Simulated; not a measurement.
# IO6, Hartree-Fock: a self-consistent calculation at fixed positions

Program: an electronic-structure code (development build), plane waves with its own PAW datasets. The system is an isolated atom, molecule or cluster in a periodic box.

## Input

Lengths are in Å, energies in eV and positions fractional. Keys for the starting density, mixing and convergence are left out.

```yaml
crystal:
  lattice:
    - [14.143676, 0.0, 0.0]
    - [0.0, 15.007155, 0.0]
    - [0.0, 0.0, 14.133861]
  atoms:
    - { symbol: I, position: [0.500568415, 0.497830993, 0.501223142] }
    - { symbol: O, position: [0.603780445, 0.495213971, 0.581416476] }
    - { symbol: O, position: [0.49506415, 0.373421947, 0.504637632] }
    - { symbol: O, position: [0.396219555, 0.500861742, 0.424843606] }
    - { symbol: O, position: [0.499927755, 0.626578053, 0.503938517] }
    - { symbol: O, position: [0.578450924, 0.498317522, 0.396494704] }
    - { symbol: O, position: [0.412651311, 0.502778573, 0.603505296] }
kpoints:
  mp_grid: { grid: [1, 1, 1], shift: [0, 0, 0] }
magnetization:
  spin_polarized: true
scf:
  occupations: { method: fermi_dirac, width: 0.0616 }
hamiltonian:
  pseudopotentials: { kind: paw }
  xc: hf
basis:
  ecutwfc: 420
```

## Result

- Free energy: -10785.0751 eV per cell, -1540.7250 eV per atom (its zero depends on the PAW datasets)
- Energy extrapolated to zero smearing: -10785.0751 eV per cell
- Valence electrons: 53
- k-points at the start of the run: 1
- Spin: collinear
- Total spin moment of the cell: about -3.0 μB

Electrons near each atom are the smooth valence density's integral over a sphere (radii in Å: I 1.40, O 0.95). The spheres may overlap, only waves up to 11 Å⁻¹ are summed, and the values aren't ionic charges. The spin moments are the program's own, from other spheres that don't overlap.

| Atom | Electrons | Spin moment, μB |
|---|---|---|
| I 1 | 16.68 | 0.02 |
| O 2 | 5.68 | 0.03 |
| O 3 | 5.51 | -0.86 |
| O 4 | 5.53 | -0.81 |
| O 5 | 5.46 | -0.90 |
| O 6 | 5.53 | 0.83 |
| O 7 | 5.48 | -0.88 |

Long-wave Fourier components of the smooth valence density, as its integral over the cell times exp(-iG·r), in electrons:

| h k l | d, Å | Re | Im |
|---|---|---|---|
| 0 1 0 | 15.007 | -48.4 | -0.31 |
| 1 0 0 | 14.144 | -47.8 | -0.19 |
| 0 0 1 | 14.134 | -48.0 | 0.85 |
| 1 1 0 | 10.293 | 43.4 | 0.42 |
| 1 -1 0 | 10.293 | 43.3 | -0.13 |
| 0 1 1 | 10.289 | 43.6 | -0.46 |
| 0 1 -1 | 10.289 | 43.5 | 1.04 |
| 1 0 1 | 9.998 | 43.7 | -0.44 |
| 1 0 -1 | 9.998 | 43.5 | 0.90 |
| 1 1 1 | 8.320 | -39.5 | 0.18 |
| 1 1 -1 | 8.320 | -39.2 | -1.07 |
| 1 -1 1 | 8.320 | -39.3 | 0.58 |
| 1 -1 -1 | 8.320 | -39.1 | -0.43 |
| 0 2 0 | 7.504 | 37.5 | 0.59 |

This state isn't known to be the ground state.
